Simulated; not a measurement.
# TmGa3, r2SCAN0: a self-consistent calculation at fixed positions

Program: an electronic-structure code (development build), plane waves with its own PAW datasets. The cell matches entry 4001870 of the Crystallography Open Database, at 1.046 times its volume per atom.

## Input

Lengths are in Å, energies in eV and positions fractional. Keys for the starting density, mixing and convergence are left out.

```yaml
crystal:
  lattice:
    - [4.2666928, 0.0, 0.0]
    - [0.0, 4.2666928, 0.0]
    - [0.0, 0.0, 4.2666928]
  atoms:
    - { symbol: Tm, position: [0.0, 0.0, 0.0], spin: 2.0 }
    - { symbol: Ga, position: [0.0, 0.5, 0.5] }
    - { symbol: Ga, position: [0.5, 0.0, 0.5] }
    - { symbol: Ga, position: [0.5, 0.5, 0.0] }
kpoints:
  mp_grid: { grid: [3, 3, 3], shift: [0, 0, 0] }
magnetization:
  spin_polarized: true
scf:
  occupations: { method: fermi_dirac }
hamiltonian:
  pseudopotentials: { kind: paw }
  xc: r2scan0
basis:
  ecutwfc: 500
```

## Result

The hybrid ran on the mesh above. Its free energy and density were then corrected to a 4×4×4 mesh, by adding the change that an r2SCAN run showed between the two meshes.

- Free energy: -24287.3400 eV per cell, -6071.8350 eV per atom (its zero depends on the PAW datasets)
- Valence electrons: 62
- Spin: collinear
- Total spin moment of the cell: about 2.8 μB

Electrons near each atom are the smooth valence density's integral over a sphere (radii in Å: Tm 1.40, Ga 1.40). The spheres may overlap, only waves up to 11 Å⁻¹ are summed, and the values aren't ionic charges. The spin moments are the program's own, from other spheres that don't overlap.

| Atom | Electrons | Spin moment, μB |
|---|---|---|
| Tm 1 | 20.66 | 2.20 |
| Ga 2 | 11.84 | 0.08 |
| Ga 3 | 11.84 | 0.08 |
| Ga 4 | 11.84 | 0.10 |

Long-wave Fourier components of the smooth valence density, as its integral over the cell times exp(-iG·r), in electrons:

| h k l | d, Å | Re | Im |
|---|---|---|---|
| 0 0 1 | 4.267 | 7.84 | 0.00 |
| 0 1 0 | 4.267 | 7.83 | 0.00 |
| 1 0 0 | 4.267 | 7.83 | 0.00 |
| 0 1 1 | 3.017 | 6.38 | 0.00 |
| 0 1 -1 | 3.017 | 6.39 | 0.00 |
| 1 0 1 | 3.017 | 6.39 | 0.00 |
| 1 0 -1 | 3.017 | 6.38 | 0.00 |
| 1 1 0 | 3.017 | 6.39 | 0.00 |
| 1 -1 0 | 3.017 | 6.38 | 0.00 |
| 1 1 1 | 2.463 | 37.7 | 0.00 |
| 1 1 -1 | 2.463 | 37.7 | 0.00 |
| 1 -1 1 | 2.463 | 37.7 | 0.00 |
| 1 -1 -1 | 2.463 | 37.7 | 0.00 |
| 0 0 2 | 2.133 | 34.0 | 0.00 |

This state isn't known to be the ground state. A hybrid can settle in a wrong state on a partly filled d or f shell, so these values are doubtful.
